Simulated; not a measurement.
# Ga2S4La, a composed functional: a self-consistent calculation at fixed positions

Program: an electronic-structure code (development build), plane waves with its own PAW datasets. The cell is a known structure type with other elements put in, at an estimated volume. It was generated, and needn't be a real material.

## Input

Lengths are in Å, energies in eV and positions fractional. Keys for the starting density, mixing and convergence are left out.

```yaml
crystal:
  lattice:
    - [0.0, 5.518755, 0.0]
    - [5.518755, 0.0, 0.0]
    - [2.759378, 2.759378, -5.204915]
  atoms:
    - { symbol: Ga, position: [0.75, 0.25, 0.5] }
    - { symbol: S, position: [0.375, 0.375, 0.75] }
    - { symbol: S, position: [0.625, 0.125, 0.25] }
    - { symbol: S, position: [0.875, 0.875, 0.75] }
    - { symbol: S, position: [0.125, 0.625, 0.25] }
    - { symbol: Ga, position: [0.5, 0.5, 0.0] }
    - { symbol: La, position: [0.0, 0.0, 0.0] }
kpoints:
  mp_grid: { grid: [4, 4, 4], shift: [0.0, 0.0, 0.0] }
magnetization:
  spin_polarized: false
scf:
  occupations: { method: fermi_dirac }
  lower_state_search: "off"
hamiltonian:
  pseudopotentials: { kind: paw }
  xc: { exchange: { rpw86: 0.17, pbe: 0.83 }, correlation: vwn5 }
basis:
  ecutwfc: 420
```

## Result

- Free energy: -17659.0178 eV per cell, -2522.7168 eV per atom (its zero depends on the PAW datasets)
- Energy extrapolated to zero smearing: -17658.9673 eV per cell
- Valence electrons: 61
- k-points at the start of the run: 14
- Spin: not polarised

Electrons near each atom are the smooth valence density's integral over a sphere (radii in Å: Ga 1.40, S 1.32, La 1.40). The spheres may overlap, only waves up to 11 Å⁻¹ are summed, and the values aren't ionic charges.

| Atom | Electrons |
|---|---|
| Ga 1 | 12.23 |
| S 2 | 5.63 |
| S 3 | 5.63 |
| S 4 | 5.63 |
| S 5 | 5.63 |
| Ga 6 | 12.23 |
| La 7 | 9.05 |

Long-wave Fourier components of the smooth valence density, as its integral over the cell times exp(-iG·r), in electrons:

| h k l | d, Å | Re | Im |
|---|---|---|---|
| 0 0 1 | 5.205 | 7.57 | 0.00 |
| 0 1 0 | 4.876 | -3.68 | -10.9 |
| 0 1 1 | 4.876 | -3.68 | 10.9 |
| 1 0 0 | 4.876 | -3.68 | 10.9 |
| 1 0 1 | 4.876 | -3.68 | -10.9 |
| 1 1 1 | 3.902 | 5.90 | 0.00 |
| 1 -1 0 | 3.902 | 5.90 | 0.00 |
| 1 1 0 | 3.122 | 22.9 | 11.7 |
| 1 1 2 | 3.122 | 22.9 | -11.7 |
| 1 -1 1 | 3.122 | 22.9 | 11.7 |
| 1 -1 -1 | 3.122 | 22.9 | -11.7 |
| 0 1 2 | 2.938 | -4.91 | -8.81 |
| 0 1 -1 | 2.938 | -4.91 | 8.81 |
| 1 0 2 | 2.938 | -4.91 | 8.81 |

This state isn't known to be the ground state.
